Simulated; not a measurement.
# TbS2Rb, PBE +U: a self-consistent calculation at fixed positions

Program: an electronic-structure code (development build), plane waves with its own PAW datasets. The cell is strained, with displaced atoms. It was generated, and needn't be a real material.

## Input

Lengths are in Å, energies in eV and positions fractional. Keys for the starting density, mixing and convergence are left out.

```yaml
crystal:
  lattice:
    - [1.94621, 3.552197, 0.027284]
    - [-2.10195, 3.642114, 0.032881]
    - [-2.060495, 1.308922, 7.740143]
  atoms:
    - { symbol: Tb, position: [0.514716, 0.96631, 0.506881] }
    - { symbol: S, position: [0.182366, 0.556224, 0.701185] }
    - { symbol: S, position: [0.784806, 0.435862, 0.310162] }
    - { symbol: Rb, position: [0.041958, 0.980235, 0.001681] }
  symmetry: { detect: false, time_reversal: true }
kpoints:
  mp_grid: { grid: [5, 5, 3], shift: [0.5, 0.5, 0.5] }
magnetization:
  spin_polarized: true
scf:
  occupations: { method: gaussian, width: 0.1934 }
  lower_state_search: "off"
hamiltonian:
  pseudopotentials: { kind: paw }
  xc: pbe
  hubbard:
    projectors: all-electron-ortho-atomic
    sites: [{ species: Tb, l: f, u: 7.8, j: 0.53 }]
basis:
  ecutwfc: 420
```

## Result

- Free energy: -15022.0687 eV per cell, -3755.5172 eV per atom (its zero depends on the PAW datasets)
- Energy extrapolated to zero smearing: -15022.0687 eV per cell
- Valence electrons: 40
- k-points at the start of the run: 38
- Spin: collinear
- Total spin moment of the cell: about 6.0 μB

Electrons near each atom are the smooth valence density's integral over a sphere (radii in Å: Tb 1.40, S 1.32, Rb 1.40). The spheres may overlap, only waves up to 11 Å⁻¹ are summed, and the values aren't ionic charges. The spin moments are the program's own, from other spheres that don't overlap.

| Atom | Electrons | Spin moment, μB |
|---|---|---|
| Tb 1 | 16.63 | 5.97 |
| S 2 | 5.40 | -0.03 |
| S 3 | 5.36 | -0.03 |
| Rb 4 | 7.48 | 0.00 |

Eigenvalues of the Hubbard occupation matrices (spin up; spin down):

- Tb 1 4f: 1.00 1.00 1.00 1.00 1.00 1.00 1.00; 0.00 0.00 0.00 0.01 0.01 0.01 1.00

Long-wave Fourier components of the smooth valence density, as its integral over the cell times exp(-iG·r), in electrons:

| h k l | d, Å | Re | Im |
|---|---|---|---|
| 0 0 1 | 7.726 | -13.1 | 0.78 |
| 0 0 2 | 3.863 | 12.9 | -0.85 |
| 0 1 1 | 3.556 | -7.89 | -1.59 |
| 1 1 0 | 3.543 | -7.34 | -2.17 |
| 1 1 1 | 3.449 | 11.0 | -0.37 |
| 1 0 0 | 3.426 | -5.64 | 0.11 |
| 0 1 0 | 3.422 | 11.0 | 3.11 |
| 1 0 -1 | 3.311 | 10.6 | -2.68 |
| 0 1 2 | 3.068 | 21.2 | 1.64 |
| 1 1 -1 | 3.032 | 20.6 | 2.16 |
| 1 0 1 | 2.980 | 19.4 | -2.36 |
| 1 1 2 | 2.864 | -4.27 | -0.83 |
| 0 1 -1 | 2.826 | -3.60 | -2.06 |
| 1 0 -2 | 2.765 | -5.54 | -0.53 |

This state isn't known to be the ground state. An open f shell has many self-consistent states, and a run often ends in a higher one.
